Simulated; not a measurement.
# IrCr2S4, PBE: a self-consistent calculation at fixed positions

Program: an electronic-structure code (development build), plane waves with its own PAW datasets. The cell is a known structure type with other elements put in, then strained and with its atoms displaced. It was generated, and needn't be a real material.

## Input

Lengths are in Å, energies in eV and positions fractional. Keys for the starting density, mixing and convergence are left out.

```yaml
crystal:
  lattice:
    - [-0.011972, 3.419631, 0.028998]
    - [6.020924, -0.020793, 0.026712]
    - [-2.938031, 1.672635, -5.591713]
  atoms:
    - { symbol: Ir, position: [0.591532, 0.486638, 0.995698] }
    - { symbol: Cr, position: [0.257572, 0.768131, 0.496797] }
    - { symbol: Cr, position: [0.745202, 0.198061, 0.41436] }
    - { symbol: S, position: [0.800203, 0.46556, 0.250354] }
    - { symbol: S, position: [0.102108, 0.572017, 0.764188] }
    - { symbol: S, position: [0.290801, 0.962244, 0.27714] }
    - { symbol: S, position: [0.626037, 0.073685, 0.772935] }
kpoints:
  mp_grid: { grid: [6, 4, 3], shift: [0.5, 0.0, 0.5] }
magnetization:
  spin_polarized: false
scf:
  occupations: { method: fermi_dirac }
  lower_state_search: "off"
hamiltonian:
  pseudopotentials: { kind: paw }
  xc: pbe
basis:
  ecutwfc: 420
```

## Result

- Free energy: -22298.9078 eV per cell, -3185.5583 eV per atom (its zero depends on the PAW datasets)
- Energy extrapolated to zero smearing: -22298.7600 eV per cell
- Valence electrons: 69
- k-points at the start of the run: 36
- Spin: not polarised

Electrons near each atom are the smooth valence density's integral over a sphere (radii in Å: Ir 1.40, Cr 1.40, S 1.32). The spheres may overlap, only waves up to 11 Å⁻¹ are summed, and the values aren't ionic charges.

| Atom | Electrons |
|---|---|
| Ir 1 | 16.51 |
| Cr 2 | 13.55 |
| Cr 3 | 13.73 |
| S 4 | 6.00 |
| S 5 | 5.44 |
| S 6 | 5.76 |
| S 7 | 5.45 |

Long-wave Fourier components of the smooth valence density, as its integral over the cell times exp(-iG·r), in electrons:

| h k l | d, Å | Re | Im |
|---|---|---|---|
| 0 0 1 | 5.593 | -8.07 | -6.11 |
| 0 1 0 | 5.322 | -8.74 | -0.59 |
| 0 1 -1 | 5.280 | -13.7 | -1.28 |
| 1 0 0 | 3.285 | -9.28 | 6.14 |
| 1 0 1 | 3.254 | -3.72 | 7.96 |
| 0 1 1 | 3.183 | -19.0 | -4.71 |
| 0 1 -2 | 3.156 | -15.2 | 0.93 |
| 0 2 -1 | 3.010 | 21.9 | 1.07 |
| 1 -1 1 | 2.982 | 20.1 | -4.71 |
| 1 1 0 | 2.965 | 24.3 | -3.31 |
| 0 0 2 | 2.796 | 13.5 | 10.7 |
| 0 2 0 | 2.661 | -0.32 | -3.32 |
| 1 -1 0 | 2.653 | -15.7 | -5.91 |
| 0 2 -2 | 2.640 | -13.6 | 7.04 |

This state isn't known to be the ground state.
